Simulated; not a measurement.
# Pb, PBE with spin-orbit coupling: a self-consistent calculation at fixed positions

Program: an electronic-structure code (development build), plane waves with its own PAW datasets. The cell matches entry 2300256 of the Crystallography Open Database, at 1.031 times its volume per atom.

## Input

Lengths are in Å, energies in eV and positions fractional. Keys for the starting density, mixing and convergence are left out.

```yaml
crystal:
  lattice:
    - [0.0, 2.48030775, 2.48030775]
    - [2.48032795, 0.0, 2.48030775]
    - [2.48032795, 2.48030775, 0.0]
  atoms:
    - { symbol: Pb, position: [0.0, 0.0, 0.0] }
kpoints:
  mp_grid: { grid: [6, 6, 6], shift: [0.0, 0.0, 0.0] }
magnetization:
  noncollinear: true
  spin_orbit: true
scf:
  occupations: { method: fermi_dirac }
hamiltonian:
  pseudopotentials: { kind: paw_fr }
  xc: pbe
basis:
  ecutwfc: 420
```

## Result

- Free energy: -11945.0366 eV per cell, -11945.0366 eV per atom (its zero depends on the PAW datasets)
- Energy extrapolated to zero smearing: -11945.0177 eV per cell
- Valence electrons: 14
- k-points at the start of the run: 30
- Spin: spinor wavefunctions, with every site's spin moment under 0.01 μB

Electrons near each atom are the smooth valence density's integral over a sphere (radii in Å: Pb 1.40). The spheres may overlap, only waves up to 11 Å⁻¹ are summed, and the values aren't ionic charges.

| Atom | Electrons |
|---|---|
| Pb 1 | 12.01 |

Long-wave Fourier components of the smooth valence density, as its integral over the cell times exp(-iG·r), in electrons:

| h k l | d, Å | Re | Im |
|---|---|---|---|
| 0 0 1 | 2.864 | 7.10 | 0.00 |
| 0 1 0 | 2.864 | 7.10 | 0.00 |
| 1 0 0 | 2.864 | 7.10 | 0.00 |
| 1 1 1 | 2.864 | 7.10 | 0.00 |
| 0 1 1 | 2.480 | 5.95 | 0.00 |
| 1 1 0 | 2.480 | 5.95 | 0.00 |
| 1 0 1 | 2.480 | 5.95 | 0.00 |
| 1 0 -1 | 1.754 | 3.29 | 0.00 |
| 1 -1 0 | 1.754 | 3.29 | 0.00 |
| 1 1 2 | 1.754 | 3.29 | 0.00 |
| 1 2 1 | 1.754 | 3.29 | 0.00 |
| 0 1 -1 | 1.754 | 3.29 | 0.00 |
| 2 1 1 | 1.754 | 3.29 | 0.00 |
| 1 -1 -1 | 1.496 | 2.22 | 0.00 |

This state isn't known to be the ground state.
